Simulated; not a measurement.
# FeF6Rb2Na, r2SCAN: a self-consistent calculation at fixed positions

Program: an electronic-structure code (development build), plane waves with its own PAW datasets. The cell is strained, with displaced atoms. It was generated, and needn't be a real material.

## Input

Lengths are in Å, energies in eV and positions fractional. Keys for the starting density, mixing and convergence are left out.

```yaml
crystal:
  lattice:
    - [0.060402, 4.278483, 4.188719]
    - [4.369816, 0.013973, 4.235148]
    - [4.334701, 4.289798, 0.049088]
  atoms:
    - { symbol: Fe, position: [0.996474, 0.009759, 0.999288] }
    - { symbol: F, position: [0.779992, 0.227377, 0.221619] }
    - { symbol: F, position: [0.228998, 0.763675, 0.235499] }
    - { symbol: F, position: [0.229821, 0.770591, 0.774067] }
    - { symbol: F, position: [0.77347, 0.229833, 0.763454] }
    - { symbol: F, position: [0.226369, 0.241327, 0.763078] }
    - { symbol: F, position: [0.771498, 0.76872, 0.220696] }
    - { symbol: Rb, position: [0.246875, 0.247288, 0.253683] }
    - { symbol: Rb, position: [0.750329, 0.748488, 0.751121] }
    - { symbol: Na, position: [0.504414, 0.522133, 0.477461] }
kpoints:
  mp_grid: { grid: [4, 4, 4], shift: [0.5, 0.0, 0.5] }
magnetization:
  spin_polarized: false
scf:
  occupations: { method: fermi_dirac }
  lower_state_search: "off"
hamiltonian:
  pseudopotentials: { kind: paw }
  xc: r2scan
basis:
  ecutwfc: 500
```

## Result

- Free energy: -17398.7053 eV per cell, -1739.8705 eV per atom (its zero depends on the PAW datasets)
- Energy extrapolated to zero smearing: -17398.5718 eV per cell
- Valence electrons: 85
- k-points at the start of the run: 32
- Spin: not polarised

Electrons near each atom are the smooth valence density's integral over a sphere (radii in Å: Fe 1.40, F 0.96, Rb 1.40, Na 1.40). The spheres may overlap, only waves up to 11 Å⁻¹ are summed, and the values aren't ionic charges.

| Atom | Electrons |
|---|---|
| Fe 1 | 16.04 |
| F 2 | 6.72 |
| F 3 | 6.71 |
| F 4 | 6.70 |
| F 5 | 6.71 |
| F 6 | 6.71 |
| F 7 | 6.72 |
| Rb 8 | 7.47 |
| Rb 9 | 7.47 |
| Na 10 | 8.41 |

Long-wave Fourier components of the smooth valence density, as its integral over the cell times exp(-iG·r), in electrons:

| h k l | d, Å | Re | Im |
|---|---|---|---|
| 1 1 1 | 4.968 | 10.4 | -0.22 |
| 0 1 0 | 4.946 | 10.2 | 0.28 |
| 0 0 1 | 4.891 | 10.8 | -0.89 |
| 1 0 0 | 4.875 | 11.6 | 0.42 |
| 0 1 1 | 4.321 | 21.9 | -0.40 |
| 1 0 1 | 4.277 | 21.6 | 1.84 |
| 1 1 0 | 4.187 | 21.5 | -1.84 |
| 1 1 2 | 3.049 | 16.0 | 0.99 |
| 1 2 1 | 3.041 | 15.8 | -1.50 |
| 1 -1 0 | 3.031 | 16.0 | 2.78 |
| 2 1 1 | 2.993 | 15.8 | -1.26 |
| 0 1 -1 | 2.991 | 15.3 | -1.73 |
| 1 0 -1 | 2.974 | 15.9 | 0.09 |
| 1 2 2 | 2.616 | 1.18 | -0.79 |

This state isn't known to be the ground state.
